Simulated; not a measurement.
# Bi4B10Ge2, a composed functional: a self-consistent calculation at fixed positions

Program: an electronic-structure code (development build), plane waves with its own PAW datasets. The cell is a known structure type with other elements put in, at an estimated volume. It was generated, and needn't be a real material.

## Input

Lengths are in Å, energies in eV and positions fractional. Keys for the starting density, mixing and convergence are left out.

```yaml
crystal:
  lattice:
    - [0.0, 5.437398, 0.0]
    - [7.754206, -2.718699, 0.0]
    - [0.0, 0.0, -5.321582]
  atoms:
    - { symbol: Bi, position: [0.38585, 0.33554, 0.75] }
    - { symbol: Bi, position: [0.61415, 0.66446, 0.25] }
    - { symbol: Bi, position: [0.05031, 0.66446, 0.75] }
    - { symbol: Bi, position: [0.94969, 0.33554, 0.25] }
    - { symbol: B, position: [0.579, 0.0, 0.471] }
    - { symbol: B, position: [0.421, 0.0, 0.971] }
    - { symbol: B, position: [0.2638, 0.1916, 0.334] }
    - { symbol: B, position: [0.7362, 0.8084, 0.834] }
    - { symbol: B, position: [0.0722, 0.8084, 0.334] }
    - { symbol: B, position: [0.9278, 0.1916, 0.834] }
    - { symbol: Ge, position: [0.6862, 0.0, 0.7874] }
    - { symbol: Ge, position: [0.3138, 0.0, 0.2874] }
    - { symbol: B, position: [0.735, 0.506, 0.525] }
    - { symbol: B, position: [0.265, 0.494, 0.025] }
    - { symbol: B, position: [0.229, 0.494, 0.525] }
    - { symbol: B, position: [0.771, 0.506, 0.025] }
kpoints:
  mp_grid: { grid: [4, 3, 4], shift: [0.5, 0.0, 0.5] }
magnetization:
  spin_polarized: false
scf:
  occupations: { method: cold, width: 0.0567 }
  lower_state_search: "off"
hamiltonian:
  pseudopotentials: { kind: paw }
  xc: { exchange: r2scan, correlation: pbe }
basis:
  ecutwfc: 500
```

## Result

- Free energy: -59766.0493 eV per cell, -3735.3781 eV per atom (its zero depends on the PAW datasets)
- Energy extrapolated to zero smearing: -59766.0490 eV per cell
- Valence electrons: 118
- k-points at the start of the run: 12
- Spin: not polarised

Electrons near each atom are the smooth valence density's integral over a sphere (radii in Å: Bi 1.40, B 1.15, Ge 1.40). The spheres may overlap, only waves up to 11 Å⁻¹ are summed, and the values aren't ionic charges.

| Atom | Electrons |
|---|---|
| Bi 1 | 13.26 |
| Bi 2 | 13.26 |
| Bi 3 | 13.26 |
| Bi 4 | 13.26 |
| B 5 | 3.18 |
| B 6 | 3.18 |
| B 7 | 2.93 |
| B 8 | 2.93 |
| B 9 | 2.93 |
| B 10 | 2.93 |
| Ge 11 | 14.96 |
| Ge 12 | 14.96 |
| B 13 | 2.90 |
| B 14 | 2.90 |
| B 15 | 2.90 |
| B 16 | 2.90 |

Long-wave Fourier components of the smooth valence density, as its integral over the cell times exp(-iG·r), in electrons:

| h k l | d, Å | Re | Im |
|---|---|---|---|
| 0 1 0 | 7.754 | -2.71 | 0.00 |
| 1 0 0 | 5.131 | -5.01 | 0.00 |
| 1 -1 0 | 5.131 | -5.01 | 0.00 |
| 0 2 0 | 3.877 | 8.84 | 0.00 |
| 1 1 0 | 3.747 | -20.6 | 0.00 |
| 1 -2 0 | 3.747 | -20.6 | 0.00 |
| 1 0 1 | 3.694 | -4.97 | 5.53 |
| 1 0 -1 | 3.694 | 4.97 | 5.53 |
| 1 -1 1 | 3.694 | -4.96 | 5.51 |
| 1 -1 -1 | 3.694 | 4.96 | 5.51 |
| 1 1 1 | 3.063 | -48.0 | 2.37 |
| 1 1 -1 | 3.063 | 48.0 | 2.37 |
| 1 -2 1 | 3.063 | -48.0 | 2.38 |
| 1 -2 -1 | 3.063 | 48.0 | 2.38 |

This state isn't known to be the ground state.
